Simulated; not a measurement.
# ReN2P6, r2SCAN: a self-consistent calculation at fixed positions

Program: an electronic-structure code (development build), plane waves with its own PAW datasets. The cell is a known structure type with other elements put in, then strained and with its atoms displaced. It was generated, and needn't be a real material.

## Input

Lengths are in Å, energies in eV and positions fractional. Keys for the starting density, mixing and convergence are left out.

```yaml
crystal:
  lattice:
    - [3.496331, 5.894148, -0.092311]
    - [-3.386158, 5.83054, -0.116687]
    - [0.018966, -0.093884, 5.299459]
  atoms:
    - { symbol: Re, position: [0.009276, 0.992252, 0.991935] }
    - { symbol: "N", position: [0.660888, 0.677962, 0.705799] }
    - { symbol: "N", position: [0.338555, 0.337175, 0.298025] }
    - { symbol: P, position: [0.307129, 0.843319, 0.232465] }
    - { symbol: P, position: [0.843189, 0.313733, 0.243526] }
    - { symbol: P, position: [0.83599, 0.840472, 0.232928] }
    - { symbol: P, position: [0.16546, 0.151067, 0.760262] }
    - { symbol: P, position: [0.159025, 0.690516, 0.764672] }
    - { symbol: P, position: [0.682271, 0.167532, 0.762875] }
kpoints:
  mp_grid: { grid: [3, 3, 4], shift: [0.5, 0.0, 0.5] }
magnetization:
  spin_polarized: false
scf:
  occupations: { method: fermi_dirac, width: 0.0791 }
  lower_state_search: "off"
hamiltonian:
  pseudopotentials: { kind: paw }
  xc: r2scan
basis:
  ecutwfc: 500
```

## Result

- Free energy: -16182.8799 eV per cell, -1798.0978 eV per atom (its zero depends on the PAW datasets)
- Energy extrapolated to zero smearing: -16182.7488 eV per cell
- Valence electrons: 55
- k-points at the start of the run: 18
- Spin: not polarised

Electrons near each atom are the smooth valence density's integral over a sphere (radii in Å: Re 1.40, N 1.02, P 1.39). The spheres may overlap, only waves up to 11 Å⁻¹ are summed, and the values aren't ionic charges.

| Atom | Electrons |
|---|---|
| Re 1 | 14.68 |
| N 2 | 4.10 |
| N 3 | 4.10 |
| P 4 | 4.24 |
| P 5 | 4.07 |
| P 6 | 4.01 |
| P 7 | 4.12 |
| P 8 | 4.36 |
| P 9 | 4.05 |

Long-wave Fourier components of the smooth valence density, as its integral over the cell times exp(-iG·r), in electrons:

| h k l | d, Å | Re | Im |
|---|---|---|---|
| 1 0 0 | 5.983 | 12.9 | -0.89 |
| 0 1 0 | 5.886 | 13.5 | 0.83 |
| 1 1 0 | 5.859 | 13.5 | -0.08 |
| 0 0 1 | 5.297 | 11.3 | 0.66 |
| 1 1 -1 | 4.001 | 9.23 | -0.50 |
| 1 0 -1 | 3.989 | 14.3 | -0.96 |
| 0 1 -1 | 3.986 | 14.8 | -0.04 |
| 1 0 1 | 3.943 | 9.55 | -0.33 |
| 0 1 1 | 3.890 | 9.04 | 1.70 |
| 1 1 1 | 3.861 | 14.5 | 0.31 |
| 1 -1 0 | 3.441 | 12.6 | -1.15 |
| 2 1 0 | 3.425 | 12.6 | -1.31 |
| 1 2 0 | 3.370 | 12.5 | -0.49 |
| 2 0 0 | 2.992 | 0.33 | -1.15 |

This state isn't known to be the ground state.
